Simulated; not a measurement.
# Cl4Cd2, r2SCAN: a self-consistent calculation at fixed positions

Program: an electronic-structure code (development build), plane waves with its own PAW datasets. The cell is a crystal's, with a point defect. It was generated, and needn't be a real material. It carries a charge of -1 e.

## Input

Lengths are in Å, energies in eV and positions fractional. Keys for the starting density, mixing and convergence are left out.

```yaml
crystal:
  lattice:
    - [2.431678, -5.31349, -3.305468]
    - [-0.000646, 2.020439, -3.290394]
    - [6.30484, -0.01718, -0.009392]
  atoms:
    - { symbol: Cl, position: [0.00072, 0.058758, 0.008978] }
    - { symbol: Cd, position: [0.543616, 0.482055, 0.96543] }
    - { symbol: Cl, position: [0.283876, 0.411304, 0.656844] }
    - { symbol: Cl, position: [0.703541, 0.03949, 0.767242] }
    - { symbol: Cd, position: [0.283346, 0.957203, 0.243974] }
    - { symbol: Cl, position: [0.742023, 0.542866, 0.246614] }
kpoints:
  mp_grid: { grid: [3, 5, 3], shift: [0.5, 0.0, 0.5] }
magnetization:
  spin_polarized: false
scf:
  occupations: { method: fermi_dirac }
  lower_state_search: "off"
hamiltonian:
  pseudopotentials: { kind: paw }
  xc: r2scan
total_charge: -1
basis:
  ecutwfc: 500
```

## Result

- Free energy: -20866.2330 eV per cell, -3477.7055 eV per atom (its zero depends on the PAW datasets)
- Energy extrapolated to zero smearing: -20866.1704 eV per cell
- Valence electrons: 69
- k-points at the start of the run: 23
- Spin: not polarised

Electrons near each atom are the smooth valence density's integral over a sphere (radii in Å: Cl 1.28, Cd 1.40). The spheres may overlap, only waves up to 11 Å⁻¹ are summed, and the values aren't ionic charges.

| Atom | Electrons |
|---|---|
| Cl 1 | 6.20 |
| Cd 2 | 19.03 |
| Cl 3 | 6.16 |
| Cl 4 | 6.46 |
| Cd 5 | 18.65 |
| Cl 6 | 6.23 |

Long-wave Fourier components of the smooth valence density, as the integral over the cell of the density times exp(-iG·r), in electrons:

| h k l | d, Å | Re | Im |
|---|---|---|---|
| 1 0 0 | 6.250 | -18.3 | -6.90 |
| 0 0 1 | 5.870 | 21.3 | -9.37 |
| 1 0 1 | 5.367 | -23.0 | 5.03 |
| 0 1 0 | 3.861 | -0.06 | -1.63 |
| 1 0 -1 | 3.663 | 2.32 | 8.17 |
| 2 0 1 | 3.304 | 24.8 | 4.88 |
| 1 1 0 | 3.293 | 16.2 | -14.0 |
| 1 -1 0 | 3.276 | 12.1 | -13.9 |
| 0 1 -1 | 3.229 | -15.0 | 10.2 |
| 0 1 1 | 3.222 | 0.38 | -13.6 |
| 1 1 1 | 3.138 | -6.22 | -4.19 |
| 1 0 2 | 3.133 | -10.7 | 5.81 |
| 1 -1 1 | 3.130 | -5.82 | 2.45 |
| 2 0 0 | 3.125 | -7.26 | -2.44 |

This state isn't known to be the ground state.
